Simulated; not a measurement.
# Dy4Fe2InGe4, PBE: a self-consistent calculation at fixed positions

Program: an electronic-structure code (development build), plane waves with its own PAW datasets. The cell is a known structure type with other elements put in, then strained and with its atoms displaced. It was generated, and needn't be a real material.

## Input

Lengths are in Å, energies in eV and positions fractional. Keys for the starting density, mixing and convergence are left out.

```yaml
crystal:
  lattice:
    - [0.019044, 4.261385, 0.044017]
    - [7.937306, -2.095488, -0.015001]
    - [2.101411, -0.060959, -6.772907]
  atoms:
    - { symbol: Dy, position: [0.337494, 0.694147, 0.911784] }
    - { symbol: Dy, position: [0.687103, 0.301987, 0.08485] }
    - { symbol: Dy, position: [0.597511, 0.18693, 0.646968] }
    - { symbol: Dy, position: [0.463059, 0.800452, 0.382032] }
    - { symbol: Fe, position: [0.212395, 0.443624, 0.366939] }
    - { symbol: Fe, position: [0.794149, 0.579769, 0.626422] }
    - { symbol: In, position: [0.005114, 0.982592, 0.999024] }
    - { symbol: Ge, position: [0.055568, 0.135921, 0.33535] }
    - { symbol: Ge, position: [0.934748, 0.854361, 0.672846] }
    - { symbol: Ge, position: [0.26871, 0.423773, 0.724156] }
    - { symbol: Ge, position: [0.800775, 0.5701, 0.259691] }
kpoints:
  mp_grid: { grid: [5, 3, 3], shift: [0.5, 0.5, 0.0] }
magnetization:
  spin_polarized: false
scf:
  occupations: { method: fermi_dirac }
  lower_state_search: "off"
hamiltonian:
  pseudopotentials: { kind: paw }
  xc: pbe
basis:
  ecutwfc: 420
```

## Result

- Free energy: -74151.2538 eV per cell, -6741.0231 eV per atom (its zero depends on the PAW datasets)
- Energy extrapolated to zero smearing: -74149.6895 eV per cell
- Valence electrons: 181
- k-points at the start of the run: 23
- Spin: not polarised

Electrons near each atom are the smooth valence density's integral over a sphere (radii in Å: Dy 1.40, Fe 1.40, In 1.40, Ge 1.40). The spheres may overlap, only waves up to 11 Å⁻¹ are summed, and the values aren't ionic charges.

| Atom | Electrons |
|---|---|
| Dy 1 | 17.98 |
| Dy 2 | 17.97 |
| Dy 3 | 17.89 |
| Dy 4 | 17.96 |
| Fe 5 | 15.81 |
| Fe 6 | 15.87 |
| In 7 | 11.46 |
| Ge 8 | 13.02 |
| Ge 9 | 13.19 |
| Ge 10 | 13.19 |
| Ge 11 | 13.20 |

Long-wave Fourier components of the smooth valence density, as its integral over the cell times exp(-iG·r), in electrons:

| h k l | d, Å | Re | Im |
|---|---|---|---|
| 0 1 0 | 7.591 | -22.0 | 3.73 |
| 0 0 1 | 6.774 | -17.8 | 2.34 |
| 0 1 1 | 6.014 | -1.80 | 0.18 |
| 0 1 -1 | 4.444 | 13.0 | -4.44 |
| 1 0 0 | 4.118 | -1.73 | 6.04 |
| 1 -1 0 | 4.087 | -0.37 | 3.82 |
| 0 2 1 | 3.829 | -4.75 | -1.27 |
| 0 2 0 | 3.796 | -10.4 | -2.59 |
| 1 -1 -1 | 3.664 | -20.0 | -7.14 |
| 1 0 1 | 3.617 | 1.19 | -6.46 |
| 0 1 2 | 3.502 | -11.1 | 5.45 |
| 1 0 -1 | 3.428 | 0.47 | 4.08 |
| 0 0 2 | 3.387 | -13.9 | -0.72 |
| 1 -1 1 | 3.355 | 2.77 | -2.81 |

This state isn't known to be the ground state.
